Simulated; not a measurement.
# Ge2Rb2I6, a composed functional: a self-consistent calculation at fixed positions

Program: an electronic-structure code (development build), plane waves with its own PAW datasets. The cell is a slab in vacuum. It was generated, and needn't be a real material.

## Input

Lengths are in Å, energies in eV and positions fractional. Keys for the starting density, mixing and convergence are left out.

```yaml
crystal:
  lattice:
    - [8.298535, 0.0, 0.0]
    - [0.003281, 5.870337, 0.0]
    - [0.0, 0.0, 23.65345234]
  atoms:
    - { symbol: Ge, position: [0.372885, 0.010307, 0.46531358] }
    - { symbol: Ge, position: [0.859828, 0.992774, 0.62987634] }
    - { symbol: Rb, position: [0.862119, 0.51447, 0.45570408] }
    - { symbol: Rb, position: [0.354801, 0.525569, 0.63103565] }
    - { symbol: I, position: [0.123133, 0.014168, 0.37165324] }
    - { symbol: I, position: [0.607499, 0.012382, 0.55101523] }
    - { symbol: I, position: [0.623191, 0.017997, 0.35935558] }
    - { symbol: I, position: [0.123624, 0.02659, 0.54915798] }
    - { symbol: I, position: [0.380594, 0.524225, 0.4526787] }
    - { symbol: I, position: [0.880678, 0.481608, 0.64064442] }
kpoints:
  mp_grid: { grid: [2, 3, 1], shift: [0.5, 0.5, 0.0] }
magnetization:
  spin_polarized: false
scf:
  occupations: { method: fermi_dirac }
  lower_state_search: "off"
hamiltonian:
  pseudopotentials: { kind: paw }
  xc:
    exchange: { pbe: { weight: 1.0, kappa: 1.097, mu: 0.2192 } }
    correlation: { pbe: { weight: 1.0, beta: 0.0367 } }
efield:
  axis: 3
  dipole_correction: true
basis:
  ecutwfc: 420
```

## Result

- Free energy: -60384.3000 eV per cell, -6038.4300 eV per atom (its zero depends on the PAW datasets)
- Energy extrapolated to zero smearing: -60384.2582 eV per cell
- Valence electrons: 148
- k-points at the start of the run: 3
- Spin: not polarised

Electrons near each atom are the smooth valence density's integral over a sphere (radii in Å: Ge 1.40, Rb 1.40, I 1.40). The spheres may overlap, only waves up to 11 Å⁻¹ are summed, and the values aren't ionic charges.

| Atom | Electrons |
|---|---|
| Ge 1 | 12.50 |
| Ge 2 | 12.52 |
| Rb 3 | 7.40 |
| Rb 4 | 7.42 |
| I 5 | 15.02 |
| I 6 | 15.10 |
| I 7 | 15.01 |
| I 8 | 15.08 |
| I 9 | 15.09 |
| I 10 | 15.11 |

Long-wave Fourier components of the smooth valence density, as the integral over the cell of the density times exp(-iG·r), in electrons:

| h k l | d, Å | Re | Im |
|---|---|---|---|
| 0 0 1 | 23.654 | -119 | 4.30 |
| 0 0 2 | 11.827 | 50.8 | -5.35 |
| 1 0 0 | 8.299 | -1.45 | -0.57 |
| 0 0 3 | 7.885 | 11.8 | 2.36 |
| 1 0 1 | 7.831 | -8.39 | 21.6 |
| 1 0 -1 | 7.831 | 19.5 | -9.74 |
| 1 0 2 | 6.793 | 5.94 | -38.1 |
| 1 0 -2 | 6.793 | -35.2 | 3.93 |
| 0 0 4 | 5.913 | -35.5 | 2.72 |
| 0 1 0 | 5.870 | 39.8 | -4.48 |
| 1 0 3 | 5.716 | 4.01 | 38.1 |
| 1 0 -3 | 5.716 | 39.0 | 9.38 |
| 0 1 1 | 5.697 | -33.0 | -13.1 |
| 0 1 -1 | 5.697 | -32.3 | 19.7 |

This state isn't known to be the ground state.
